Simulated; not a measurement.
# Cr2O4H2, PBE: a self-consistent calculation at fixed positions

Program: an electronic-structure code (development build), plane waves with its own PAW datasets. The cell is strained, with displaced atoms. It was generated, and needn't be a real material.

## Input

Lengths are in Å, energies in eV and positions fractional. Keys for the starting density, mixing and convergence are left out.

```yaml
crystal:
  lattice:
    - [4.874906, -0.005538, -0.003457]
    - [-0.004895, 4.308181, -0.005346]
    - [-0.002102, -0.003678, 2.975796]
  atoms:
    - { symbol: Cr, position: [0.994846, 0.260172, 0.977306], spin: 3, spin_axis: [-0.00071, -0.00124, 1.0] }
    - { symbol: Cr, position: [0.511116, 0.749685, 0.519141], spin: -3, spin_axis: [-0.00071, -0.00124, 1.0] }
    - { symbol: O, position: [0.337716, 0.477789, 0.016856] }
    - { symbol: O, position: [0.866891, 0.525161, 0.500677] }
    - { symbol: O, position: [0.663221, 0.011034, 0.010208] }
    - { symbol: O, position: [0.153227, 0.995544, 0.510964] }
    - { symbol: H, position: [0.531676, 0.205371, 0.989658] }
    - { symbol: H, position: [0.008266, 0.783483, 0.528396] }
kpoints:
  mp_grid: { grid: [4, 4, 6], shift: [0.0, 0.5, 0.5] }
magnetization:
  noncollinear: true
  spin_orbit: false
scf:
  occupations: { method: fermi_dirac, width: 0.0171 }
hamiltonian:
  pseudopotentials: { kind: paw }
  xc: pbe
basis:
  ecutwfc: 420
```

## Result

- Free energy: -9059.4425 eV per cell, -1132.4303 eV per atom (its zero depends on the PAW datasets)
- Energy extrapolated to zero smearing: -9059.4425 eV per cell
- Valence electrons: 54
- k-points at the start of the run: 48
- Spin: spinor wavefunctions
- Total spin moment of the cell: about (0.0, 0.0, -6.0) μB

Electrons near each atom are the smooth valence density's integral over a sphere (radii in Å: Cr 1.40, O 0.95, H 0.66). The spheres may overlap, only waves up to 11 Å⁻¹ are summed, and the values aren't ionic charges. The spin moments are the program's own, under a smooth weight round each atom that overlaps its neighbours', so an atom can show some of a neighbour's spin and they needn't add up to the total.

| Atom | Electrons | Spin moment (x, y, z), μB |
|---|---|---|
| Cr 1 | 14.22 | 0.00, 0.00, -2.57 |
| Cr 2 | 13.81 | 0.00, 0.00, -2.68 |
| O 3 | 5.72 | 0.00, 0.00, -0.35 |
| O 4 | 5.79 | 0.00, 0.00, -0.40 |
| O 5 | 5.91 | 0.00, 0.00, -0.40 |
| O 6 | 5.82 | 0.00, 0.00, -0.33 |
| H 7 | 0.90 | 0.00, 0.00, -0.13 |
| H 8 | 0.82 | 0.00, 0.00, -0.11 |

Long-wave Fourier components of the smooth valence density, as the integral over the cell of the density times exp(-iG·r), in electrons:

| h k l | d, Å | Re | Im |
|---|---|---|---|
| 1 0 0 | 4.875 | 1.13 | 0.83 |
| 0 1 0 | 4.308 | -0.36 | -0.09 |
| 1 -1 0 | 3.232 | -0.10 | 17.9 |
| 1 1 0 | 3.225 | -1.98 | -16.5 |
| 0 0 1 | 2.976 | -0.04 | 2.13 |
| 1 0 -1 | 2.542 | 6.53 | -0.65 |
| 1 0 1 | 2.538 | 6.45 | 0.87 |
| 0 1 -1 | 2.451 | -0.49 | -18.6 |
| 0 1 1 | 2.446 | -0.40 | -17.9 |
| 2 0 0 | 2.437 | 11.5 | -0.58 |
| 1 -1 1 | 2.190 | -2.45 | 11.1 |
| 1 1 -1 | 2.190 | -1.99 | 11.0 |
| 1 -1 -1 | 2.188 | -0.12 | 11.1 |
| 1 1 1 | 2.184 | 3.12 | 11.0 |

This state isn't known to be the ground state.
